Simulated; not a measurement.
# ZnSb, PBE: a self-consistent calculation at fixed positions

Program: an electronic-structure code (development build), plane waves with its own PAW datasets. The cell is a known structure type with other elements put in, at an estimated volume. It was generated, and needn't be a real material.

## Input

Lengths are in Å, energies in eV and positions fractional. Keys for the starting density, mixing and convergence are left out.

```yaml
crystal:
  lattice:
    - [3.719565, 0.0, 0.0]
    - [0.0, 3.719565, 0.0]
    - [0.0, 0.0, 3.719565]
  atoms:
    - { symbol: Zn, position: [0.0, 0.0, 0.0] }
    - { symbol: Sb, position: [0.5, 0.5, 0.5] }
kpoints:
  mp_grid: { grid: [5, 5, 5], shift: [0.5, 0.5, 0.5] }
magnetization:
  spin_polarized: false
scf:
  occupations: { method: gaussian, width: 0.2267 }
  lower_state_search: "off"
hamiltonian:
  pseudopotentials: { kind: paw }
  xc: pbe
basis:
  ecutwfc: 420
```

## Result

- Free energy: -9802.8579 eV per cell, -4901.4289 eV per atom (its zero depends on the PAW datasets)
- Energy extrapolated to zero smearing: -9802.8410 eV per cell
- Valence electrons: 27
- k-points at the start of the run: 10
- Spin: not polarised

Electrons near each atom are the smooth valence density's integral over a sphere (radii in Å: Zn 1.40, Sb 1.40). The spheres may overlap, only waves up to 11 Å⁻¹ are summed, and the values aren't ionic charges.

| Atom | Electrons |
|---|---|
| Zn 1 | 10.97 |
| Sb 2 | 12.89 |

Long-wave Fourier components of the smooth valence density, as its integral over the cell times exp(-iG·r), in electrons:

| h k l | d, Å | Re | Im |
|---|---|---|---|
| 0 0 1 | 3.720 | -0.97 | 0.00 |
| 0 1 0 | 3.720 | -0.97 | 0.00 |
| 1 0 0 | 3.720 | -0.97 | 0.00 |
| 0 1 1 | 2.630 | 15.6 | 0.00 |
| 0 1 -1 | 2.630 | 15.6 | 0.00 |
| 1 0 1 | 2.630 | 15.6 | 0.00 |
| 1 0 -1 | 2.630 | 15.6 | 0.00 |
| 1 1 0 | 2.630 | 15.6 | 0.00 |
| 1 -1 0 | 2.630 | 15.6 | 0.00 |
| 1 1 1 | 2.147 | 0.40 | 0.00 |
| 1 1 -1 | 2.147 | 0.40 | 0.00 |
| 1 -1 1 | 2.147 | 0.40 | 0.00 |
| 1 -1 -1 | 2.147 | 0.40 | 0.00 |
| 0 0 2 | 1.860 | 11.4 | 0.00 |

This state isn't known to be the ground state.
